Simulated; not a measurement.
# SrPt3Al2H8Cl2N4Zn, PBE: a self-consistent calculation at fixed positions

Program: an electronic-structure code (development build), plane waves with its own PAW datasets. The cell is a stack of two films. It was generated, and needn't be a real material.

## Input

Lengths are in Å, energies in eV and positions fractional. Keys for the starting density, mixing and convergence are left out.

```yaml
crystal:
  lattice:
    - [3.880331, -0.024796, 0.024907]
    - [0.546375, 5.719135, 0.106507]
    - [0.068444, 0.196518, 10.953207]
  atoms:
    - { symbol: Sr, position: [0.069675, 0.503541, 0.34982] }
    - { symbol: Pt, position: [0.554165, 0.007599, 0.356944] }
    - { symbol: Pt, position: [0.521743, 0.262758, 0.146675] }
    - { symbol: Pt, position: [0.516384, 0.761962, 0.137956] }
    - { symbol: Al, position: [0.055971, 0.499923, 0.077101] }
    - { symbol: Al, position: [0.02977, 0.010715, 0.21207] }
    - { symbol: H, position: [0.992684, 0.595227, 0.715279] }
    - { symbol: H, position: [0.00453, 0.235296, 0.538784] }
    - { symbol: H, position: [0.11698, 0.930172, 0.717435] }
    - { symbol: H, position: [0.123117, 0.279869, 0.91093] }
    - { symbol: Cl, position: [0.635449, 0.56206, 0.885745] }
    - { symbol: Cl, position: [0.500953, 0.941559, 0.561985] }
    - { symbol: "N", position: [0.148863, 0.467581, 0.643209] }
    - { symbol: "N", position: [0.859394, 0.390792, 0.582904] }
    - { symbol: "N", position: [0.984933, 0.041187, 0.80586] }
    - { symbol: "N", position: [0.222346, 0.132234, 0.860926] }
    - { symbol: H, position: [0.162131, 0.630064, 0.578844] }
    - { symbol: H, position: [0.80335, 0.48762, 0.507878] }
    - { symbol: H, position: [0.985017, 0.901117, 0.871647] }
    - { symbol: H, position: [0.332226, 0.016121, 0.929571] }
    - { symbol: Zn, position: [0.550659, 0.260016, 0.722305] }
kpoints:
  mp_grid: { grid: [5, 3, 2], shift: [0.0, 0.0, 0.0] }
magnetization:
  spin_polarized: false
scf:
  occupations: { method: fermi_dirac }
  lower_state_search: "off"
hamiltonian:
  pseudopotentials: { kind: paw }
  xc: pbe
basis:
  ecutwfc: 420
```

## Result

- Free energy: -49330.8544 eV per cell, -2349.0883 eV per atom (its zero depends on the PAW datasets)
- Energy extrapolated to zero smearing: -49330.8009 eV per cell
- Valence electrons: 124
- k-points at the start of the run: 16
- Spin: not polarised

Electrons near each atom are the smooth valence density's integral over a sphere (radii in Å: Sr 1.40, Pt 1.40, Al 1.40, H 0.66, Cl 1.28, N 1.02, Zn 1.40). The spheres may overlap, only waves up to 11 Å⁻¹ are summed, and the values aren't ionic charges.

| Atom | Electrons |
|---|---|
| Sr 1 | 8.16 |
| Pt 2 | 17.17 |
| Pt 3 | 17.23 |
| Pt 4 | 17.10 |
| Al 5 | 2.47 |
| Al 6 | 2.67 |
| H 7 | 0.69 |
| H 8 | 0.79 |
| H 9 | 0.67 |
| H 10 | 0.89 |
| Cl 11 | 6.23 |
| Cl 12 | 6.35 |
| N 13 | 5.30 |
| N 14 | 5.52 |
| N 15 | 5.67 |
| N 16 | 5.85 |
| H 17 | 0.77 |
| H 18 | 1.06 |
| H 19 | 0.90 |
| H 20 | 0.90 |
| Zn 21 | 11.50 |

Long-wave Fourier components of the smooth valence density, as its integral over the cell times exp(-iG·r), in electrons:

| h k l | d, Å | Re | Im |
|---|---|---|---|
| 0 0 1 | 10.947 | 2.17 | -15.0 |
| 0 1 0 | 5.720 | 6.89 | -15.1 |
| 0 0 2 | 5.474 | -19.9 | -12.6 |
| 0 1 1 | 5.146 | 8.07 | -4.25 |
| 0 1 -1 | 4.996 | -15.4 | 9.63 |
| 0 1 2 | 4.028 | -5.85 | 24.3 |
| 0 1 -2 | 3.885 | -2.22 | -2.74 |
| 1 0 0 | 3.865 | -35.2 | 5.97 |
| 1 0 1 | 3.655 | -6.77 | 18.5 |
| 0 0 3 | 3.649 | -9.83 | -11.6 |
| 1 0 -1 | 3.634 | -12.4 | -21.7 |
| 1 1 0 | 3.342 | -15.8 | 4.42 |
| 1 1 1 | 3.223 | 16.3 | 6.02 |
| 1 0 2 | 3.171 | 9.91 | 16.2 |

This state isn't known to be the ground state.
